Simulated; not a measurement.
# I3Se2Co2Sn2, a composed functional: a self-consistent calculation at fixed positions

Program: an electronic-structure code (development build), plane waves with its own PAW datasets. The cell is a known structure type with other elements put in, at an estimated volume. It was generated, and needn't be a real material.

## Input

Lengths are in Å, energies in eV and positions fractional. Keys for the starting density, mixing and convergence are left out.

```yaml
crystal:
  lattice:
    - [0.0, 4.76803, 0.0]
    - [4.7681, 0.0, 0.0]
    - [2.38405, 2.384015, -10.789939]
  atoms:
    - { symbol: I, position: [0.25, 0.75, 0.5] }
    - { symbol: I, position: [0.75, 0.25, 0.5] }
    - { symbol: I, position: [0.5, 0.5, 0.0] }
    - { symbol: Se, position: [0.09533, 0.09533, 0.80934] }
    - { symbol: Se, position: [0.90467, 0.90467, 0.19066] }
    - { symbol: Co, position: [0.0, 0.5, 0.0] }
    - { symbol: Co, position: [0.5, 0.0, 0.0] }
    - { symbol: Sn, position: [0.6837, 0.6837, 0.6326] }
    - { symbol: Sn, position: [0.3163, 0.3163, 0.3674] }
kpoints:
  mp_grid: { grid: [4, 4, 2], shift: [0.0, 0.0, 0.0] }
magnetization:
  spin_polarized: false
scf:
  occupations: { method: fermi_dirac }
  lower_state_search: "off"
hamiltonian:
  pseudopotentials: { kind: paw }
  xc: { exchange: { rpw86: 0.11, pbe: 0.89 }, correlation: pbe }
basis:
  ecutwfc: 420
```

## Result

- Free energy: -55811.5066 eV per cell, -6201.2785 eV per atom (its zero depends on the PAW datasets)
- Energy extrapolated to zero smearing: -55811.3108 eV per cell
- Valence electrons: 145
- k-points at the start of the run: 20
- Spin: not polarised

Electrons near each atom are the smooth valence density's integral over a sphere (radii in Å: I 1.40, Se 1.40, Co 1.39, Sn 1.40). The spheres may overlap, only waves up to 11 Å⁻¹ are summed, and the values aren't ionic charges.

| Atom | Electrons |
|---|---|
| I 1 | 15.31 |
| I 2 | 15.31 |
| I 3 | 15.37 |
| Se 4 | 14.69 |
| Se 5 | 14.69 |
| Co 6 | 16.39 |
| Co 7 | 16.39 |
| Sn 8 | 12.27 |
| Sn 9 | 12.27 |

Long-wave Fourier components of the smooth valence density, as its integral over the cell times exp(-iG·r), in electrons:

| h k l | d, Å | Re | Im |
|---|---|---|---|
| 0 0 1 | 10.790 | 10.5 | 0.00 |
| 0 0 2 | 5.395 | 49.9 | 0.00 |
| 0 1 0 | 4.656 | 0.24 | 0.00 |
| 0 1 1 | 4.656 | 0.24 | 0.00 |
| 1 0 0 | 4.656 | 0.24 | 0.00 |
| 1 0 1 | 4.656 | 0.24 | 0.00 |
| 0 1 2 | 3.974 | 0.80 | 0.00 |
| 0 1 -1 | 3.974 | 0.80 | 0.00 |
| 1 0 2 | 3.974 | 0.80 | 0.00 |
| 1 0 -1 | 3.974 | 0.80 | 0.00 |
| 0 0 3 | 3.597 | 8.60 | 0.00 |
| 1 1 1 | 3.372 | 3.41 | 0.00 |
| 1 -1 0 | 3.372 | 3.41 | 0.00 |
| 1 1 0 | 3.218 | 2.71 | 0.00 |

This state isn't known to be the ground state.
